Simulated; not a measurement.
# Si2SCo2, PBE +U: a self-consistent calculation at fixed positions

Program: an electronic-structure code (development build), plane waves with its own PAW datasets. The cell is a known structure type with other elements put in, at an estimated volume. It was generated, and needn't be a real material.

## Input

Lengths are in Å, energies in eV and positions fractional. Keys for the starting density, mixing and convergence are left out.

```yaml
crystal:
  lattice:
    - [0.0, 3.75760777, 0.0]
    - [3.75760777, 0.0, 0.0]
    - [1.87880388, 1.87880388, -4.70175366]
  atoms:
    - { symbol: Si, position: [0.38, 0.38, 0.24] }
    - { symbol: Si, position: [0.62, 0.62, 0.76] }
    - { symbol: S, position: [0.0, 0.0, 0.0] }
    - { symbol: Co, position: [0.75, 0.25, 0.5] }
    - { symbol: Co, position: [0.25, 0.75, 0.5] }
kpoints:
  mp_grid: { grid: [5, 5, 4], shift: [0.0, 0.0, 0.0] }
magnetization:
  spin_polarized: true
scf:
  occupations: { method: fermi_dirac }
hamiltonian:
  pseudopotentials: { kind: paw }
  xc: pbe
  hubbard:
    projectors: all-electron-ortho-atomic
    sites: [{ species: Co, l: d, u: 3.17, j: 0.62 }]
    double_counting: amf
basis:
  ecutwfc: 420
```

## Result

- Free energy: -12425.4360 eV per cell, -2485.0872 eV per atom (its zero depends on the PAW datasets)
- Energy extrapolated to zero smearing: -12425.3844 eV per cell
- Valence electrons: 48
- k-points at the start of the run: 33
- Spin: collinear, with every site's spin moment under 0.01 μB

Electrons near each atom are the smooth valence density's integral over a sphere (radii in Å: Si 1.40, S 1.32, Co 1.39). The spheres may overlap, only waves up to 11 Å⁻¹ are summed, and the values aren't ionic charges.

| Atom | Electrons |
|---|---|
| Si 1 | 3.94 |
| Si 2 | 3.94 |
| S 3 | 5.11 |
| Co 4 | 17.26 |
| Co 5 | 17.26 |

Long-wave Fourier components of the smooth valence density, as its integral over the cell times exp(-iG·r), in electrons:

| h k l | d, Å | Re | Im |
|---|---|---|---|
| 0 0 1 | 4.702 | -25.3 | 0.00 |
| 0 1 0 | 3.489 | 0.92 | 0.00 |
| 0 1 1 | 3.489 | 0.92 | 0.00 |
| 1 0 0 | 3.489 | 0.92 | 0.00 |
| 1 0 1 | 3.489 | 0.92 | 0.00 |
| 1 -1 0 | 2.657 | -20.1 | 0.00 |
| 1 1 1 | 2.657 | -20.1 | 0.00 |
| 0 1 2 | 2.407 | 2.16 | 0.00 |
| 0 1 -1 | 2.407 | 2.16 | 0.00 |
| 1 0 2 | 2.407 | 2.16 | 0.00 |
| 1 0 -1 | 2.407 | 2.16 | 0.00 |
| 0 0 2 | 2.351 | 22.7 | 0.00 |
| 1 1 0 | 2.313 | 22.9 | 0.00 |
| 1 1 2 | 2.313 | 22.9 | 0.00 |

This state isn't known to be the ground state.
